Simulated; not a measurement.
# O8Sm4Li4, r2SCAN: a self-consistent calculation at fixed positions

Program: an electronic-structure code (development build), plane waves with its own PAW datasets. The cell is a known structure type with other elements put in, at an estimated volume. It was generated, and needn't be a real material.

## Input

Lengths are in Å, energies in eV and positions fractional. Keys for the starting density, mixing and convergence are left out.

```yaml
crystal:
  lattice:
    - [6.170841, 0.0, 0.0]
    - [0.0, 6.257775, 0.0]
    - [-2.9805, 0.0, 5.494192]
  atoms:
    - { symbol: O, position: [0.4555, 0.3924, 0.2617] }
    - { symbol: O, position: [0.5445, 0.8924, 0.2383] }
    - { symbol: O, position: [0.5445, 0.6076, 0.7383] }
    - { symbol: O, position: [0.4555, 0.1076, 0.7617] }
    - { symbol: O, position: [0.9921, 0.1645, 0.1672] }
    - { symbol: O, position: [0.0079, 0.6645, 0.3328] }
    - { symbol: O, position: [0.0079, 0.8355, 0.8328] }
    - { symbol: O, position: [0.9921, 0.3355, 0.6672] }
    - { symbol: Sm, position: [0.2376, 0.1311, 0.9851] }
    - { symbol: Sm, position: [0.7624, 0.6311, 0.5149] }
    - { symbol: Sm, position: [0.7624, 0.8689, 0.0149] }
    - { symbol: Sm, position: [0.2376, 0.3689, 0.4851] }
    - { symbol: Li, position: [0.284, 0.649, 0.052] }
    - { symbol: Li, position: [0.716, 0.149, 0.448] }
    - { symbol: Li, position: [0.716, 0.351, 0.948] }
    - { symbol: Li, position: [0.284, 0.851, 0.552] }
kpoints:
  mp_grid: { grid: [4, 3, 4], shift: [0.5, 0.0, 0.0] }
magnetization:
  spin_polarized: false
scf:
  occupations: { method: methfessel_paxton, width: 0.1186 }
hamiltonian:
  pseudopotentials: { kind: paw }
  xc: r2scan
total_charge: -1
basis:
  ecutwfc: 500
```

## Result

- Free energy: -38396.1677 eV per cell, -2399.7605 eV per atom (its zero depends on the PAW datasets)
- Energy extrapolated to zero smearing: -38396.1617 eV per cell
- Valence electrons: 125
- k-points at the start of the run: 16
- Spin: not polarised

Electrons near each atom are the smooth valence density's integral over a sphere (radii in Å: O 0.95, Sm 1.40, Li 1.40). The spheres may overlap, only waves up to 11 Å⁻¹ are summed, and the values aren't ionic charges.

| Atom | Electrons |
|---|---|
| O 1 | 5.74 |
| O 2 | 5.74 |
| O 3 | 5.74 |
| O 4 | 5.74 |
| O 5 | 5.77 |
| O 6 | 5.77 |
| O 7 | 5.77 |
| O 8 | 5.77 |
| Sm 9 | 14.02 |
| Sm 10 | 14.02 |
| Sm 11 | 14.02 |
| Sm 12 | 14.02 |
| Li 13 | 3.16 |
| Li 14 | 3.16 |
| Li 15 | 3.16 |
| Li 16 | 3.16 |

Long-wave Fourier components of the smooth valence density, as its integral over the cell times exp(-iG·r), in electrons:

| h k l | d, Å | Re | Im |
|---|---|---|---|
| 1 0 0 | 5.424 | 2.78 | 0.00 |
| 0 1 1 | 4.129 | 32.2 | 0.00 |
| 0 1 -1 | 4.129 | 32.2 | 0.00 |
| 1 1 0 | 4.099 | -28.6 | 0.00 |
| 1 -1 0 | 4.099 | 28.6 | 0.00 |
| 1 1 -1 | 4.061 | -1.87 | 0.00 |
| 1 -1 -1 | 4.061 | -1.87 | 0.00 |
| 0 2 0 | 3.129 | -10.0 | 0.00 |
| 1 0 -2 | 3.123 | 6.23 | 0.00 |
| 1 1 1 | 2.832 | 13.8 | 0.00 |
| 1 -1 1 | 2.832 | 13.8 | 0.00 |
| 1 1 -2 | 2.795 | -1.34 | 0.00 |
| 1 -1 -2 | 2.795 | 1.34 | 0.00 |
| 2 1 -1 | 2.767 | -6.01 | 0.00 |

This state isn't known to be the ground state.
